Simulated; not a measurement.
# K2Mn2Cl6, PBE: a self-consistent calculation at fixed positions

Program: an electronic-structure code (development build), plane waves with its own PAW datasets. The cell is a known structure type with other elements put in, at an estimated volume. It was generated, and needn't be a real material.

## Input

Lengths are in Å, energies in eV and positions fractional. Keys for the starting density, mixing and convergence are left out.

```yaml
crystal:
  lattice:
    - [6.964252, 0.0, 0.0]
    - [-3.482126, 6.031226, 0.0]
    - [-3.482126, 2.010409, 6.560619]
  atoms:
    - { symbol: K, position: [0.1449, 0.8551, 0.4347] }
    - { symbol: K, position: [0.8551, 0.1449, 0.5653] }
    - { symbol: Mn, position: [0.3407, 0.6593, 0.0221] }
    - { symbol: Mn, position: [0.6593, 0.3407, 0.9779] }
    - { symbol: Cl, position: [0.449, 0.9328, 0.2331] }
    - { symbol: Cl, position: [0.0672, 0.2831, 0.2331] }
    - { symbol: Cl, position: [0.7169, 0.551, 0.2331] }
    - { symbol: Cl, position: [0.551, 0.0672, 0.7669] }
    - { symbol: Cl, position: [0.9328, 0.7169, 0.7669] }
    - { symbol: Cl, position: [0.2831, 0.449, 0.7669] }
kpoints:
  mp_grid: { grid: [3, 3, 3], shift: [0.0, 0.0, 0.5] }
magnetization:
  spin_polarized: false
scf:
  occupations: { method: fermi_dirac, width: 0.0277 }
  lower_state_search: "off"
hamiltonian:
  pseudopotentials: { kind: paw }
  xc: pbe
basis:
  ecutwfc: 420
```

## Result

- Free energy: -17356.7767 eV per cell, -1735.6777 eV per atom (its zero depends on the PAW datasets)
- Energy extrapolated to zero smearing: -17356.7238 eV per cell
- Valence electrons: 90
- k-points at the start of the run: 6
- Spin: not polarised

Electrons near each atom are the smooth valence density's integral over a sphere (radii in Å: K 1.40, Mn 1.40, Cl 1.28). The spheres may overlap, only waves up to 11 Å⁻¹ are summed, and the values aren't ionic charges.

| Atom | Electrons |
|---|---|
| K 1 | 7.89 |
| K 2 | 7.89 |
| Mn 3 | 13.73 |
| Mn 4 | 13.73 |
| Cl 5 | 6.17 |
| Cl 6 | 6.17 |
| Cl 7 | 6.17 |
| Cl 8 | 6.17 |
| Cl 9 | 6.17 |
| Cl 10 | 6.17 |

Long-wave Fourier components of the smooth valence density, as the integral over the cell of the density times exp(-iG·r), in electrons:

| h k l | d, Å | Re | Im |
|---|---|---|---|
| 0 0 1 | 6.561 | 16.8 | 0.00 |
| 0 1 0 | 5.766 | -8.09 | 0.00 |
| 1 0 0 | 5.766 | -8.09 | 0.00 |
| 1 -1 -1 | 5.766 | -8.09 | 0.00 |
| 0 1 1 | 5.142 | -17.3 | 0.00 |
| 1 0 -1 | 5.142 | -17.3 | 0.00 |
| 1 -1 0 | 5.142 | -17.3 | 0.00 |
| 0 1 -1 | 3.813 | -23.5 | 0.00 |
| 1 0 1 | 3.813 | -23.5 | 0.00 |
| 1 -1 -2 | 3.813 | -23.5 | 0.00 |
| 1 -2 -1 | 3.482 | 21.6 | 0.00 |
| 1 1 0 | 3.482 | 21.6 | 0.00 |
| 2 -1 -1 | 3.482 | 21.6 | 0.00 |
| 0 1 2 | 3.296 | -6.52 | 0.00 |

This state isn't known to be the ground state. Spin polarisation was switched off, and a magnetic state may lie much lower.
